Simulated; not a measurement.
# BeNi, PBE: a self-consistent calculation at fixed positions

Program: an electronic-structure code (development build), plane waves with its own PAW datasets. The cell is a known structure type with other elements put in, at an estimated volume. It was generated, and needn't be a real material.

## Input

Lengths are in Å, energies in eV and positions fractional. Keys for the starting density, mixing and convergence are left out.

```yaml
crystal:
  lattice:
    - [2.618626, 0.0, 0.0]
    - [0.0, 2.618626, 0.0]
    - [0.0, 0.0, 2.618626]
  atoms:
    - { symbol: Be, position: [0.0, 0.0, 0.0] }
    - { symbol: Ni, position: [0.5, 0.5, 0.5] }
kpoints:
  mp_grid: { grid: [7, 7, 7], shift: [0.5, 0.5, 0.5] }
magnetization:
  spin_polarized: false
scf:
  occupations: { method: fermi_dirac, width: 0.125 }
  lower_state_search: "off"
hamiltonian:
  pseudopotentials: { kind: paw }
  xc: pbe
basis:
  ecutwfc: 420
```

## Result

- Free energy: -5933.4401 eV per cell, -2966.7201 eV per atom (its zero depends on the PAW datasets)
- Energy extrapolated to zero smearing: -5933.4175 eV per cell
- Valence electrons: 20
- k-points at the start of the run: 20
- Spin: not polarised

Electrons near each atom are the smooth valence density's integral over a sphere (radii in Å: Be 1.31, Ni 1.38). The spheres may overlap, only waves up to 11 Å⁻¹ are summed, and the values aren't ionic charges.

| Atom | Electrons |
|---|---|
| Be 1 | 2.41 |
| Ni 2 | 18.22 |

Long-wave Fourier components of the smooth valence density, as its integral over the cell times exp(-iG·r), in electrons:

| h k l | d, Å | Re | Im |
|---|---|---|---|
| 0 0 1 | 2.619 | -12.3 | 0.00 |
| 0 1 0 | 2.619 | -12.3 | 0.00 |
| 1 0 0 | 2.619 | -12.3 | 0.00 |
| 0 1 1 | 1.852 | 9.74 | 0.00 |
| 0 1 -1 | 1.852 | 9.74 | 0.00 |
| 1 0 1 | 1.852 | 9.74 | 0.00 |
| 1 0 -1 | 1.852 | 9.74 | 0.00 |
| 1 1 0 | 1.852 | 9.74 | 0.00 |
| 1 -1 0 | 1.852 | 9.74 | 0.00 |
| 1 1 1 | 1.512 | -7.95 | 0.00 |
| 1 1 -1 | 1.512 | -7.95 | 0.00 |
| 1 -1 1 | 1.512 | -7.95 | 0.00 |
| 1 -1 -1 | 1.512 | -7.95 | 0.00 |
| 0 0 2 | 1.309 | 6.42 | 0.00 |

This state isn't known to be the ground state.
